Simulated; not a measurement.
# Ti4Au4, PBE0: a self-consistent calculation at fixed positions

Program: an electronic-structure code (development build), plane waves with its own PAW datasets. The cell is a known structure type with other elements put in, at an estimated volume. It was generated, and needn't be a real material.

## Input

Lengths are in Å, energies in eV and positions fractional. Keys for the starting density, mixing and convergence are left out.

```yaml
crystal:
  lattice:
    - [4.662296, 0.0, 0.0]
    - [0.0, 3.801357, 0.0]
    - [0.0, 0.0, 7.068082]
  atoms:
    - { symbol: Ti, position: [0.25, 0.5, 0.18132] }
    - { symbol: Ti, position: [0.75, 0.5, 0.81868] }
    - { symbol: Au, position: [0.25, 0.0, 0.41838] }
    - { symbol: Au, position: [0.75, 0.0, 0.58162] }
    - { symbol: Ti, position: [0.25, 0.0, 0.75927] }
    - { symbol: Ti, position: [0.75, 0.0, 0.24073] }
    - { symbol: Au, position: [0.0, 0.5, 0.5] }
    - { symbol: Au, position: [0.5, 0.5, 0.5] }
kpoints:
  mp_grid: { grid: [2, 3, 2], shift: [0, 0, 0] }
magnetization:
  spin_polarized: false
scf:
  occupations: { method: methfessel_paxton, width: 0.0121 }
hamiltonian:
  pseudopotentials: { kind: paw }
  xc: pbe0
basis:
  ecutwfc: 420
```

## Result

The hybrid ran on the mesh above. Its free energy and density were then corrected to a 4×5×3 mesh, by adding the change that a PBE run showed between the two meshes.

- Free energy: -62576.1691 eV per cell, -7822.0211 eV per atom (its zero depends on the PAW datasets)
- Valence electrons: 124
- k-points at the start of the run: 8
- Spin: not polarised

Electrons near each atom are the smooth valence density's integral over a sphere (radii in Å: Ti 1.40, Au 1.40). The spheres may overlap, only waves up to 11 Å⁻¹ are summed, and the values aren't ionic charges.

| Atom | Electrons |
|---|---|
| Ti 1 | 11.01 |
| Ti 2 | 11.01 |
| Au 3 | 19.55 |
| Au 4 | 19.55 |
| Ti 5 | 11.01 |
| Ti 6 | 11.01 |
| Au 7 | 19.71 |
| Au 8 | 19.71 |

Long-wave Fourier components of the smooth valence density, as its integral over the cell times exp(-iG·r), in electrons:

| h k l | d, Å | Re | Im |
|---|---|---|---|
| 0 0 1 | 7.068 | -54.2 | 0.00 |
| 1 0 1 | 3.892 | -12.2 | 0.00 |
| 1 0 -1 | 3.892 | 12.2 | 0.00 |
| 0 0 2 | 3.534 | 13.3 | 0.00 |
| 0 1 1 | 3.348 | -2.31 | 0.00 |
| 0 1 -1 | 3.348 | -2.31 | 0.00 |
| 1 0 2 | 2.816 | 10.0 | 0.00 |
| 1 0 -2 | 2.816 | -10.0 | 0.00 |
| 1 1 1 | 2.719 | 14.8 | 0.00 |
| 1 1 -1 | 2.719 | -14.8 | 0.00 |
| 1 -1 1 | 2.719 | 14.8 | 0.00 |
| 1 -1 -1 | 2.719 | -14.8 | 0.00 |
| 0 1 2 | 2.588 | -14.0 | 0.00 |
| 0 1 -2 | 2.588 | -14.0 | 0.00 |

This state isn't known to be the ground state.
